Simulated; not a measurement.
# Pd2LaGa3, r2SCAN: a self-consistent calculation at fixed positions

Program: an electronic-structure code (development build), plane waves with its own PAW datasets. The cell is a known structure type with other elements put in, then strained and with its atoms displaced. It was generated, and needn't be a real material.

## Input

Lengths are in Å, energies in eV and positions fractional. Keys for the starting density, mixing and convergence are left out.

```yaml
crystal:
  lattice:
    - [5.355414, 0.035544, -0.009496]
    - [-2.646925, 4.614326, -0.017259]
    - [-0.007485, -0.020031, 4.279517]
  atoms:
    - { symbol: Pd, position: [0.319869, 0.660412, 0.04786] }
    - { symbol: Pd, position: [0.698901, 0.436458, 0.986583] }
    - { symbol: La, position: [0.034741, 0.034184, 0.943246] }
    - { symbol: Ga, position: [0.520858, 0.036092, 0.516604] }
    - { symbol: Ga, position: [0.49904, 0.478445, 0.51513] }
    - { symbol: Ga, position: [0.993464, 0.537583, 0.49253] }
kpoints:
  mp_grid: { grid: [4, 4, 4], shift: [0.5, 0.5, 0.0] }
magnetization:
  spin_polarized: false
scf:
  occupations: { method: fermi_dirac, width: 0.0253 }
  lower_state_search: "off"
hamiltonian:
  pseudopotentials: { kind: paw }
  xc: r2scan
basis:
  ecutwfc: 500
```

## Result

- Free energy: -31610.5607 eV per cell, -5268.4268 eV per atom (its zero depends on the PAW datasets)
- Energy extrapolated to zero smearing: -31610.5578 eV per cell
- Valence electrons: 86
- k-points at the start of the run: 32
- Spin: not polarised

Electrons near each atom are the smooth valence density's integral over a sphere (radii in Å: Pd 1.40, La 1.40, Ga 1.40). The spheres may overlap, only waves up to 11 Å⁻¹ are summed, and the values aren't ionic charges.

| Atom | Electrons |
|---|---|
| Pd 1 | 17.49 |
| Pd 2 | 17.66 |
| La 3 | 8.28 |
| Ga 4 | 12.17 |
| Ga 5 | 12.46 |
| Ga 6 | 12.36 |

Long-wave Fourier components of the smooth valence density, as its integral over the cell times exp(-iG·r), in electrons:

| h k l | d, Å | Re | Im |
|---|---|---|---|
| 1 0 0 | 4.663 | -15.2 | 0.94 |
| 0 1 0 | 4.632 | -25.8 | 3.96 |
| 1 -1 0 | 4.610 | -12.9 | -7.77 |
| 0 0 1 | 4.279 | 2.29 | 0.81 |
| 1 0 -1 | 3.165 | 8.45 | -1.83 |
| 0 1 -1 | 3.158 | -8.40 | 2.50 |
| 1 0 1 | 3.141 | 0.38 | -1.05 |
| 1 -1 1 | 3.139 | 10.0 | 6.04 |
| 1 -1 -1 | 3.134 | 1.66 | -1.35 |
| 0 1 1 | 3.128 | 0.03 | 8.35 |
| 1 1 0 | 2.690 | 12.4 | -2.13 |
| 2 -1 0 | 2.678 | 15.7 | 1.31 |
| 1 -2 0 | 2.660 | 9.45 | 13.8 |
| 2 0 0 | 2.332 | 11.9 | -0.68 |

This state isn't known to be the ground state.
